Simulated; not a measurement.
# Ni10Yb2, a composed functional: a self-consistent calculation at fixed positions

Program: an electronic-structure code (development build), plane waves with its own PAW datasets. The cell is strained, with displaced atoms. It was generated, and needn't be a real material.

## Input

Lengths are in Å, energies in eV and positions fractional. Keys for the starting density, mixing and convergence are left out.

```yaml
crystal:
  lattice:
    - [4.8984, -0.034467, 0.000278]
    - [-2.478822, 3.919932, 3.888052]
    - [2.479276, -4.241362, 4.228876]
  atoms:
    - { symbol: Ni, position: [0.48761, 0.208551, 0.2752] }
    - { symbol: Ni, position: [0.486479, 0.733889, 0.773328] }
    - { symbol: Ni, position: [0.53311, 0.5523, 0.007149] }
    - { symbol: Ni, position: [0.536386, 0.038632, 0.490291] }
    - { symbol: Ni, position: [0.035339, 0.460167, 0.000543] }
    - { symbol: Ni, position: [0.012009, 0.032799, 0.545299] }
    - { symbol: Yb, position: [0.004005, 0.987034, 0.987883] }
    - { symbol: Yb, position: [0.024346, 0.569467, 0.491121] }
    - { symbol: Ni, position: [0.343094, 0.879018, 0.164994] }
    - { symbol: Ni, position: [0.348093, 0.324485, 0.689178] }
    - { symbol: Ni, position: [0.694204, 0.68991, 0.345456] }
    - { symbol: Ni, position: [0.713399, 0.160344, 0.874375] }
kpoints:
  mp_grid: { grid: [4, 3, 3], shift: [0.0, 0.0, 0.0] }
magnetization:
  spin_polarized: false
scf:
  occupations: { method: fermi_dirac }
  lower_state_search: standard
hamiltonian:
  pseudopotentials: { kind: paw }
  xc: { exchange: r2scan, correlation: pbe }
basis:
  ecutwfc: 500
```

## Result

- Free energy: -86051.4245 eV per cell, -7170.9520 eV per atom (its zero depends on the PAW datasets)
- Energy extrapolated to zero smearing: -86051.0044 eV per cell
- Valence electrons: 228
- k-points at the start of the run: 19
- Spin: not polarised

Electrons near each atom are the smooth valence density's integral over a sphere (radii in Å: Ni 1.38, Yb 1.40). The spheres may overlap, only waves up to 11 Å⁻¹ are summed, and the values aren't ionic charges.

| Atom | Electrons |
|---|---|
| Ni 1 | 18.63 |
| Ni 2 | 18.11 |
| Ni 3 | 17.95 |
| Ni 4 | 18.19 |
| Ni 5 | 18.09 |
| Ni 6 | 18.10 |
| Yb 7 | 22.30 |
| Yb 8 | 22.16 |
| Ni 9 | 18.45 |
| Ni 10 | 18.12 |
| Ni 11 | 17.78 |
| Ni 12 | 18.09 |

Long-wave Fourier components of the smooth valence density, as its integral over the cell times exp(-iG·r), in electrons:

| h k l | d, Å | Re | Im |
|---|---|---|---|
| 0 0 1 | 5.977 | 5.08 | 2.52 |
| 0 1 0 | 5.509 | 12.3 | 3.04 |
| 1 -1 1 | 4.219 | -27.8 | 32.4 |
| 1 -1 0 | 4.192 | 0.69 | 2.43 |
| 1 0 1 | 4.189 | 2.68 | 7.60 |
| 1 0 0 | 4.166 | -18.5 | 0.28 |
| 0 1 -1 | 4.053 | -20.4 | 3.70 |
| 0 1 1 | 4.048 | 8.25 | -5.32 |
| 1 -1 2 | 2.996 | -12.4 | -2.36 |
| 0 0 2 | 2.988 | 37.2 | 10.5 |
| 1 0 2 | 2.984 | 24.9 | 2.89 |
| 1 -1 -1 | 2.967 | 37.1 | 3.46 |
| 1 0 -1 | 2.958 | -2.20 | -5.98 |
| 1 -2 1 | 2.872 | -21.4 | -18.9 |

This state isn't known to be the ground state.
